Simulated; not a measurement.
# BH3, PBE: a self-consistent calculation at fixed positions

Program: an electronic-structure code (development build), plane waves with its own PAW datasets. The system is an isolated atom, molecule or cluster in a periodic box.

## Input

Lengths are in Å, energies in eV and positions fractional. Keys for the starting density, mixing and convergence are left out.

```yaml
crystal:
  lattice:
    - [11.538727, 0.0, 0.0]
    - [0.0, 11.830498, 0.0]
    - [0.0, 0.0, 11.247931]
  atoms:
    - { symbol: B, position: [0.521397093, 0.504640459, 0.511054415] }
    - { symbol: H, position: [0.564145144, 0.574894441, 0.447123141] }
    - { symbol: H, position: [0.435854856, 0.527893621, 0.552876859] }
    - { symbol: H, position: [0.562431224, 0.425105559, 0.520324676] }
kpoints:
  mp_grid: { grid: [1, 1, 1], shift: [0.0, 0.0, 0.0] }
magnetization:
  spin_polarized: false
scf:
  occupations: { method: fixed }
  lower_state_search: "off"
hamiltonian:
  pseudopotentials: { kind: paw }
  xc: pbe
basis:
  ecutwfc: 420
```

## Result

- Free energy: -202.1857 eV per cell, -50.5464 eV per atom (its zero depends on the PAW datasets)
- Valence electrons: 6
- k-points at the start of the run: 1
- Spin: not polarised

Electrons near each atom are the smooth valence density's integral over a sphere (radii in Å: B 1.15, H 0.66). The spheres may overlap, only waves up to 11 Å⁻¹ are summed, and the values aren't ionic charges.

| Atom | Electrons |
|---|---|
| B 1 | 3.35 |
| H 2 | 0.79 |
| H 3 | 0.85 |
| H 4 | 0.91 |

Long-wave Fourier components of the smooth valence density, as its integral over the cell times exp(-iG·r), in electrons:

| h k l | d, Å | Re | Im |
|---|---|---|---|
| 0 1 0 | 11.831 | -5.52 | 0.26 |
| 1 0 0 | 11.539 | -5.49 | 0.75 |
| 0 0 1 | 11.248 | -5.63 | 0.31 |
| 1 1 0 | 8.260 | 5.12 | -0.88 |
| 1 -1 0 | 8.260 | 5.00 | -0.41 |
| 0 1 1 | 8.152 | 5.36 | -0.54 |
| 0 1 -1 | 8.152 | 5.02 | 0.09 |
| 1 0 1 | 8.054 | 5.38 | -1.01 |
| 1 0 -1 | 8.054 | 4.94 | -0.43 |
| 1 1 1 | 6.658 | -5.18 | 1.22 |
| 1 1 -1 | 6.658 | -4.47 | 0.43 |
| 1 -1 1 | 6.658 | -4.75 | 0.61 |
| 1 -1 -1 | 6.658 | -4.64 | 0.22 |
| 0 2 0 | 5.915 | 4.29 | -0.46 |

This state isn't known to be the ground state.
